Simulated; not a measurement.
# RhHo, r2SCAN: a self-consistent calculation at fixed positions

Program: an electronic-structure code (development build), plane waves with its own PAW datasets. The cell matches entry 2310894 of the Crystallography Open Database, at 0.979 times its volume per atom.

## Input

Lengths are in Å, energies in eV and positions fractional. Keys for the starting density, mixing and convergence are left out.

```yaml
crystal:
  lattice:
    - [3.363746, 0.0, 0.0]
    - [0.0, 3.363746, 0.0]
    - [0.0, 0.0, 3.363746]
  atoms:
    - { symbol: Rh, position: [0.5, 0.5, 0.5] }
    - { symbol: Ho, position: [0.0, 0.0, 0.0] }
kpoints:
  mp_grid: { grid: [5, 5, 5], shift: [0.0, 0.0, 0.0] }
magnetization:
  spin_polarized: false
scf:
  occupations: { method: fermi_dirac }
  lower_state_search: standard
hamiltonian:
  pseudopotentials: { kind: paw }
  xc: r2scan
basis:
  ecutwfc: 500
```

## Result

- Free energy: -17744.7320 eV per cell, -8872.3660 eV per atom (its zero depends on the PAW datasets)
- Energy extrapolated to zero smearing: -17744.5489 eV per cell
- Valence electrons: 38
- k-points at the start of the run: 63 (the crystal's symmetry wasn't imposed)
- Spin: not polarised

Electrons near each atom are the smooth valence density's integral over a sphere (radii in Å: Rh 1.40, Ho 1.40). The spheres may overlap, only waves up to 11 Å⁻¹ are summed, and the values aren't ionic charges.

| Atom | Electrons |
|---|---|
| Rh 1 | 16.32 |
| Ho 2 | 19.06 |

Long-wave Fourier components of the smooth valence density, as its integral over the cell times exp(-iG·r), in electrons:

| h k l | d, Å | Re | Im |
|---|---|---|---|
| 0 0 1 | 3.364 | 2.79 | 0.00 |
| 0 1 0 | 3.364 | 2.79 | 0.00 |
| 1 0 0 | 3.364 | 2.79 | 0.00 |
| 0 1 1 | 2.378 | 19.7 | 0.00 |
| 0 1 -1 | 2.378 | 19.7 | 0.00 |
| 1 0 1 | 2.378 | 19.7 | 0.00 |
| 1 0 -1 | 2.378 | 19.7 | 0.00 |
| 1 1 0 | 2.378 | 19.7 | 0.00 |
| 1 -1 0 | 2.378 | 19.7 | 0.00 |
| 1 1 1 | 1.942 | 2.74 | 0.00 |
| 1 1 -1 | 1.942 | 2.74 | 0.00 |
| 1 -1 1 | 1.942 | 2.74 | 0.00 |
| 1 -1 -1 | 1.942 | 2.74 | 0.00 |
| 0 0 2 | 1.682 | 12.2 | 0.00 |

This state isn't known to be the ground state.
